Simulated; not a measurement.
# Fe2Br2O6N6, r2SCAN: a self-consistent calculation at fixed positions

Program: an electronic-structure code (development build), plane waves with its own PAW datasets. The cell is a known structure type with other elements put in, then strained and with its atoms displaced. It was generated, and needn't be a real material.

## Input

Lengths are in Å, energies in eV and positions fractional. Keys for the starting density, mixing and convergence are left out.

```yaml
crystal:
  lattice:
    - [7.290667, -0.094664, 0.039482]
    - [-3.727315, 6.406255, 0.02416]
    - [0.033261, 0.042705, 6.029694]
  atoms:
    - { symbol: Fe, position: [0.656777, 0.318784, 0.276366] }
    - { symbol: Fe, position: [0.344839, 0.672453, 0.786889] }
    - { symbol: Br, position: [0.663879, 0.319301, 0.675275] }
    - { symbol: Br, position: [0.330252, 0.663637, 0.158449] }
    - { symbol: O, position: [0.870395, 0.725627, 0.054033] }
    - { symbol: O, position: [0.128043, 0.870758, 0.565492] }
    - { symbol: O, position: [0.279366, 0.138815, 0.063447] }
    - { symbol: O, position: [0.138163, 0.273351, 0.56089] }
    - { symbol: O, position: [0.861455, 0.13842, 0.048757] }
    - { symbol: O, position: [0.736812, 0.8588, 0.554784] }
    - { symbol: "N", position: [0.782369, 0.585444, 0.177397] }
    - { symbol: "N", position: [0.217729, 0.782102, 0.693241] }
    - { symbol: "N", position: [0.420407, 0.218176, 0.167261] }
    - { symbol: "N", position: [0.192881, 0.406852, 0.675358] }
    - { symbol: "N", position: [0.773867, 0.191678, 0.184267] }
    - { symbol: "N", position: [0.575433, 0.800298, 0.683754] }
kpoints:
  mp_grid: { grid: [3, 3, 3], shift: [0.5, 0.5, 0.0] }
magnetization:
  spin_polarized: false
scf:
  occupations: { method: gaussian, width: 0.0522 }
  lower_state_search: "off"
hamiltonian:
  pseudopotentials: { kind: paw }
  xc: r2scan
basis:
  ecutwfc: 500
```

## Result

- Free energy: -20262.2033 eV per cell, -1266.3877 eV per atom (its zero depends on the PAW datasets)
- Energy extrapolated to zero smearing: -20262.2033 eV per cell
- Valence electrons: 112
- k-points at the start of the run: 14
- Spin: not polarised

Electrons near each atom are the smooth valence density's integral over a sphere (radii in Å: Fe 1.40, Br 1.40, O 0.95, N 1.02). The spheres may overlap, only waves up to 11 Å⁻¹ are summed, and the values aren't ionic charges.

| Atom | Electrons |
|---|---|
| Fe 1 | 17.65 |
| Fe 2 | 18.05 |
| Br 3 | 6.12 |
| Br 4 | 6.18 |
| O 5 | 6.01 |
| O 6 | 5.57 |
| O 7 | 6.21 |
| O 8 | 6.13 |
| O 9 | 5.90 |
| O 10 | 5.76 |
| N 11 | 5.64 |
| N 12 | 5.11 |
| N 13 | 6.17 |
| N 14 | 5.84 |
| N 15 | 5.57 |
| N 16 | 5.53 |

Long-wave Fourier components of the smooth valence density, as its integral over the cell times exp(-iG·r), in electrons:

| h k l | d, Å | Re | Im |
|---|---|---|---|
| 1 -1 0 | 6.395 | -10.9 | 0.61 |
| 0 1 0 | 6.357 | -8.27 | -0.81 |
| 1 0 0 | 6.253 | -12.5 | 0.42 |
| 0 0 1 | 6.029 | 2.15 | 0.92 |
| 0 1 1 | 4.406 | -29.5 | -0.76 |
| 1 -1 1 | 4.393 | -29.4 | -1.82 |
| 1 -1 -1 | 4.381 | 26.8 | -1.36 |
| 1 0 1 | 4.377 | 25.6 | 1.89 |
| 0 1 -1 | 4.344 | 27.5 | -0.70 |
| 1 0 -1 | 4.305 | -28.5 | -0.02 |
| 1 -2 0 | 3.706 | 23.7 | -1.86 |
| 2 -1 0 | 3.644 | 24.9 | -0.82 |
| 1 1 0 | 3.623 | 23.2 | 2.16 |
| 2 -2 0 | 3.198 | -33.1 | -1.78 |

This state isn't known to be the ground state.
